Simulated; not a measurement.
# Ge3Ir3Mn3, RPBE with spin-orbit coupling: a self-consistent calculation at fixed positions

Program: an electronic-structure code (development build), plane waves with its own PAW datasets. The cell is a known structure type with other elements put in, at an estimated volume. It was generated, and needn't be a real material.

## Input

Lengths are in Å, energies in eV and positions fractional. Keys for the starting density, mixing and convergence are left out.

```yaml
crystal:
  lattice:
    - [3.314903, 5.741577, 0.0]
    - [-3.314903, 5.741577, 0.0]
    - [0.0, 0.0, 3.572046]
  atoms:
    - { symbol: Ge, position: [0.3333, 0.3334, 0.0] }
    - { symbol: Ge, position: [0.6667, 0.6666, 0.0] }
    - { symbol: Ge, position: [0.0, 0.0, 0.5] }
    - { symbol: Ir, position: [0.2589, 0.7411, 0.0] }
    - { symbol: Ir, position: [0.7411, 0.0, 0.0] }
    - { symbol: Ir, position: [0.0, 0.2589, 0.0] }
    - { symbol: Mn, position: [0.5914, 0.4086, 0.5] }
    - { symbol: Mn, position: [0.4086, 0.0, 0.5] }
    - { symbol: Mn, position: [0.0, 0.5914, 0.5] }
kpoints:
  mp_grid: { grid: [3, 3, 5], shift: [0.0, 0.0, 0.0] }
magnetization:
  noncollinear: true
  spin_orbit: true
scf:
  occupations: { method: fermi_dirac }
hamiltonian:
  pseudopotentials: { kind: paw_fr }
  xc: rpbe
basis:
  ecutwfc: 420
```

## Result

- Free energy: -60553.0820 eV per cell, -6728.1202 eV per atom (its zero depends on the PAW datasets)
- Energy extrapolated to zero smearing: -60552.7689 eV per cell
- Valence electrons: 138
- k-points at the start of the run: 12
- Spin: spinor wavefunctions, with every site's spin moment under 0.01 μB

Electrons near each atom are the smooth valence density's integral over a sphere (radii in Å: Ge 1.40, Ir 1.40, Mn 1.40). The spheres may overlap, only waves up to 11 Å⁻¹ are summed, and the values aren't ionic charges.

| Atom | Electrons |
|---|---|
| Ge 1 | 13.32 |
| Ge 2 | 13.32 |
| Ge 3 | 13.70 |
| Ir 4 | 16.10 |
| Ir 5 | 16.10 |
| Ir 6 | 16.10 |
| Mn 7 | 14.30 |
| Mn 8 | 14.30 |
| Mn 9 | 14.30 |

Long-wave Fourier components of the smooth valence density, as the integral over the cell of the density times exp(-iG·r), in electrons:

| h k l | d, Å | Re | Im |
|---|---|---|---|
| 0 1 0 | 5.742 | 3.80 | 0.00 |
| 1 0 0 | 5.742 | 3.81 | 0.00 |
| 1 1 0 | 5.742 | 3.81 | 0.00 |
| 0 0 1 | 3.572 | 10.8 | 0.00 |
| 1 -1 0 | 3.315 | 4.45 | 0.99 |
| 1 2 0 | 3.315 | 4.45 | 0.99 |
| 2 1 0 | 3.315 | 4.45 | -0.99 |
| 0 1 1 | 3.033 | -3.46 | 0.00 |
| 0 1 -1 | 3.033 | -3.46 | 0.00 |
| 1 0 1 | 3.033 | -3.44 | 0.00 |
| 1 0 -1 | 3.033 | -3.44 | 0.00 |
| 1 1 1 | 3.033 | -3.44 | 0.00 |
| 1 1 -1 | 3.033 | -3.44 | 0.00 |
| 0 2 0 | 2.871 | 8.96 | 0.00 |

A later search on this cell and these settings reached a state 453 meV per atom lower, so the state above isn't the ground state.
